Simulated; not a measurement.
# HCl, r2SCANh: a self-consistent calculation at fixed positions

Program: an electronic-structure code (development build), plane waves with its own PAW datasets. The system is an isolated atom, molecule or cluster in a periodic box.

## Input

Lengths are in Å, energies in eV and positions fractional. Keys for the starting density, mixing and convergence are left out.

```yaml
crystal:
  lattice:
    - [9.955626, 0.0, 0.0]
    - [0.0, 9.955626, 0.0]
    - [0.0, 0.0, 9.955626]
  atoms:
    - { symbol: H, position: [0.5, 0.5, 0.433356772], spin: 2.0 }
    - { symbol: Cl, position: [0.5, 0.5, 0.566643228] }
kpoints:
  mp_grid: { grid: [1, 1, 1], shift: [0, 0, 0] }
magnetization:
  spin_polarized: true
scf:
  occupations: { method: cold, width: 0.0197 }
hamiltonian:
  pseudopotentials: { kind: paw }
  xc: r2scanh
basis:
  ecutwfc: 500
```

## Result

- Free energy: -1100.3324 eV per cell, -550.1662 eV per atom (its zero depends on the PAW datasets)
- Valence electrons: 8
- k-points at the start of the run: 1
- Spin: collinear, with every site's spin moment under 0.01 μB

Electrons near each atom are the smooth valence density's integral over a sphere (radii in Å: H 0.66, Cl 1.28). The spheres may overlap, only waves up to 11 Å⁻¹ are summed, and the values aren't ionic charges.

| Atom | Electrons |
|---|---|
| H 1 | 0.72 |
| Cl 2 | 6.30 |

Long-wave Fourier components of the smooth valence density, as its integral over the cell times exp(-iG·r), in electrons:

| h k l | d, Å | Re | Im |
|---|---|---|---|
| 0 0 1 | 9.956 | -6.91 | 2.43 |
| 0 1 0 | 9.956 | -7.47 | 0.00 |
| 1 0 0 | 9.956 | -7.47 | 0.00 |
| 0 1 1 | 7.040 | 6.46 | -2.25 |
| 0 1 -1 | 7.040 | 6.46 | 2.25 |
| 1 0 1 | 7.040 | 6.46 | -2.25 |
| 1 0 -1 | 7.040 | 6.46 | 2.25 |
| 1 1 0 | 7.040 | 6.99 | 0.00 |
| 1 -1 0 | 7.040 | 6.99 | 0.00 |
| 1 1 1 | 5.748 | -6.05 | 2.09 |
| 1 1 -1 | 5.748 | -6.05 | -2.09 |
| 1 -1 1 | 5.748 | -6.05 | 2.09 |
| 1 -1 -1 | 5.748 | -6.05 | -2.09 |
| 0 0 2 | 4.978 | 4.31 | -3.64 |

This state isn't known to be the ground state.
